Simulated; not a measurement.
# Al4K4O8In8Na8, r2SCAN: a self-consistent calculation at fixed positions

Program: an electronic-structure code (development build), plane waves with its own PAW datasets. The cell is a stack of two films. It was generated, and needn't be a real material.

## Input

Lengths are in Å, energies in eV and positions fractional. Keys for the starting density, mixing and convergence are left out.

```yaml
crystal:
  lattice:
    - [5.571611, -0.086056, 0.029557]
    - [2.860333, -4.537315, 0.029769]
    - [0.144, -0.084329, 26.032782]
  atoms:
    - { symbol: Al, position: [0.065199, 0.022612, 0.074095] }
    - { symbol: Al, position: [0.400409, 0.327427, 0.253452] }
    - { symbol: Al, position: [0.716031, 0.701937, 0.017389] }
    - { symbol: Al, position: [0.041004, 0.018831, 0.212755] }
    - { symbol: K, position: [0.413961, 0.351814, 0.117356] }
    - { symbol: K, position: [0.726682, 0.710241, 0.294429] }
    - { symbol: K, position: [0.738541, 0.681561, 0.153084] }
    - { symbol: K, position: [0.096682, 0.979343, 0.349547] }
    - { symbol: O, position: [0.902617, 0.838757, 0.049832] }
    - { symbol: O, position: [0.251258, 0.145396, 0.230562] }
    - { symbol: O, position: [0.11433, 0.00343, 0.141945] }
    - { symbol: O, position: [0.403979, 0.340617, 0.322989] }
    - { symbol: O, position: [0.41119, 0.853626, 0.051298] }
    - { symbol: O, position: [0.719888, 0.192544, 0.234295] }
    - { symbol: O, position: [0.910606, 0.369087, 0.047726] }
    - { symbol: O, position: [0.233745, 0.674007, 0.232306] }
    - { symbol: In, position: [0.860313, 0.585589, 0.433583] }
    - { symbol: In, position: [0.201334, 0.907313, 0.581046] }
    - { symbol: In, position: [0.521029, 0.23568, 0.730137] }
    - { symbol: In, position: [0.875205, 0.549866, 0.88956] }
    - { symbol: In, position: [0.209232, 0.885316, 0.472444] }
    - { symbol: In, position: [0.512093, 0.214515, 0.627001] }
    - { symbol: In, position: [0.834733, 0.550028, 0.771147] }
    - { symbol: In, position: [0.188089, 0.910912, 0.923449] }
    - { symbol: Na, position: [0.523206, 0.231345, 0.514304] }
    - { symbol: Na, position: [0.869963, 0.534993, 0.664008] }
    - { symbol: Na, position: [0.207862, 0.896448, 0.811589] }
    - { symbol: Na, position: [0.510959, 0.251066, 0.958018] }
    - { symbol: Na, position: [0.508384, 0.273376, 0.394123] }
    - { symbol: Na, position: [0.880578, 0.557735, 0.542534] }
    - { symbol: Na, position: [0.218225, 0.861775, 0.694629] }
    - { symbol: Na, position: [0.522693, 0.221131, 0.851269] }
kpoints:
  mp_grid: { grid: [4, 4, 1], shift: [0.5, 0.5, 0.0] }
magnetization:
  spin_polarized: false
scf:
  occupations: { method: fermi_dirac, width: 0.0983 }
  lower_state_search: "off"
hamiltonian:
  pseudopotentials: { kind: paw }
  xc: r2scan
basis:
  ecutwfc: 500
```

## Result

- Free energy: -69702.3860 eV per cell, -2178.1996 eV per atom (its zero depends on the PAW datasets)
- Energy extrapolated to zero smearing: -69702.2823 eV per cell
- Valence electrons: 272
- k-points at the start of the run: 8
- Spin: not polarised

Electrons near each atom are the smooth valence density's integral over a sphere (radii in Å: Al 1.40, K 1.40, O 0.95, In 1.40, Na 1.40). The spheres may overlap, only waves up to 11 Å⁻¹ are summed, and the values aren't ionic charges.

| Atom | Electrons |
|---|---|
| Al 1 | 4.61 |
| Al 2 | 5.65 |
| Al 3 | 4.14 |
| Al 4 | 5.48 |
| K 5 | 7.82 |
| K 6 | 7.84 |
| K 7 | 7.82 |
| K 8 | 7.85 |
| O 9 | 5.79 |
| O 10 | 5.89 |
| O 11 | 5.78 |
| O 12 | 5.71 |
| O 13 | 5.88 |
| O 14 | 6.01 |
| O 15 | 5.88 |
| O 16 | 5.96 |
| In 17 | 11.43 |
| In 18 | 11.45 |
| In 19 | 11.49 |
| In 20 | 11.41 |
| In 21 | 11.45 |
| In 22 | 11.50 |
| In 23 | 11.43 |
| In 24 | 11.39 |
| Na 25 | 8.30 |
| Na 26 | 8.32 |
| Na 27 | 8.30 |
| Na 28 | 8.23 |
| Na 29 | 8.66 |
| Na 30 | 8.33 |
| Na 31 | 8.32 |
| Na 32 | 8.29 |

Long-wave Fourier components of the smooth valence density, as its integral over the cell times exp(-iG·r), in electrons:

| h k l | d, Å | Re | Im |
|---|---|---|---|
| 0 0 1 | 26.031 | -7.81 | 9.41 |
| 0 0 2 | 13.016 | -3.06 | -2.10 |
| 0 0 3 | 8.677 | -7.48 | 1.65 |
| 0 0 4 | 6.508 | -1.95 | 4.62 |
| 0 0 5 | 5.206 | -14.1 | -7.77 |
| 1 1 0 | 4.803 | 1.18 | -1.52 |
| 1 1 1 | 4.734 | 3.99 | -10.2 |
| 1 1 -1 | 4.713 | -4.51 | -2.92 |
| 1 0 0 | 4.667 | -4.95 | -7.73 |
| 1 0 1 | 4.599 | 0.31 | 2.12 |
| 1 0 -1 | 4.590 | 6.24 | 6.01 |
| 1 1 2 | 4.524 | -1.81 | -7.12 |
| 0 1 0 | 4.492 | 4.85 | -3.08 |
| 1 1 -2 | 4.488 | 3.93 | -4.91 |

This state isn't known to be the ground state.
